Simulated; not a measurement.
# SrAs2Cu4, a composed functional: a self-consistent calculation at fixed positions

Program: an electronic-structure code (development build), plane waves with its own PAW datasets. The cell is strained, with displaced atoms. It was generated, and needn't be a real material.

## Input

Lengths are in Å, energies in eV and positions fractional. Keys for the starting density, mixing and convergence are left out.

```yaml
crystal:
  lattice:
    - [2.098047, 3.62781, 0.00524]
    - [-2.108904, 3.634078, 0.012354]
    - [-0.009613, -2.401737, 7.801307]
  atoms:
    - { symbol: Sr, position: [0.955917, 0.020174, 0.957749] }
    - { symbol: As, position: [0.252358, 0.266971, 0.763121] }
    - { symbol: As, position: [0.644051, 0.78319, 0.199181] }
    - { symbol: Cu, position: [0.123884, 0.132649, 0.404624] }
    - { symbol: Cu, position: [0.819291, 0.907271, 0.540624] }
    - { symbol: Cu, position: [0.393038, 0.409966, 0.265536] }
    - { symbol: Cu, position: [0.521291, 0.587449, 0.708467] }
kpoints:
  mp_grid: { grid: [5, 5, 3], shift: [0.0, 0.5, 0.5] }
magnetization:
  spin_polarized: false
scf:
  occupations: { method: cold, width: 0.0372 }
  lower_state_search: "off"
hamiltonian:
  pseudopotentials: { kind: paw }
  xc: { exchange: { rpbe: 0.36, slater: 0.64 }, correlation: vwn5 }
basis:
  ecutwfc: 420
```

## Result

- Free energy: -39515.3272 eV per cell, -5645.0467 eV per atom (its zero depends on the PAW datasets)
- Energy extrapolated to zero smearing: -39515.3270 eV per cell
- Valence electrons: 116
- k-points at the start of the run: 38
- Spin: not polarised

Electrons near each atom are the smooth valence density's integral over a sphere (radii in Å: Sr 1.40, As 1.40, Cu 1.40). The spheres may overlap, only waves up to 11 Å⁻¹ are summed, and the values aren't ionic charges.

| Atom | Electrons |
|---|---|
| Sr 1 | 8.25 |
| As 2 | 14.27 |
| As 3 | 14.23 |
| Cu 4 | 18.42 |
| Cu 5 | 18.41 |
| Cu 6 | 18.67 |
| Cu 7 | 18.68 |

Long-wave Fourier components of the smooth valence density, as its integral over the cell times exp(-iG·r), in electrons:

| h k l | d, Å | Re | Im |
|---|---|---|---|
| 0 0 1 | 7.807 | -25.1 | -3.24 |
| 0 0 2 | 3.904 | -25.5 | 0.30 |
| 0 1 0 | 3.604 | 3.78 | -4.13 |
| 1 0 0 | 3.592 | -11.7 | -5.33 |
| 1 1 -1 | 3.585 | -4.87 | -7.94 |
| 0 1 -1 | 3.475 | -7.23 | 6.03 |
| 1 1 0 | 3.473 | -1.26 | 2.00 |
| 1 0 -1 | 3.473 | -4.94 | -1.29 |
| 0 1 1 | 3.102 | -14.2 | -2.45 |
| 1 0 1 | 3.088 | -10.1 | -0.98 |
| 1 1 -2 | 3.079 | -5.49 | 2.87 |
| 1 1 1 | 2.877 | 4.85 | 4.15 |
| 1 0 -2 | 2.873 | 16.9 | 2.10 |
| 0 1 -2 | 2.869 | 13.0 | -2.16 |

This state isn't known to be the ground state.
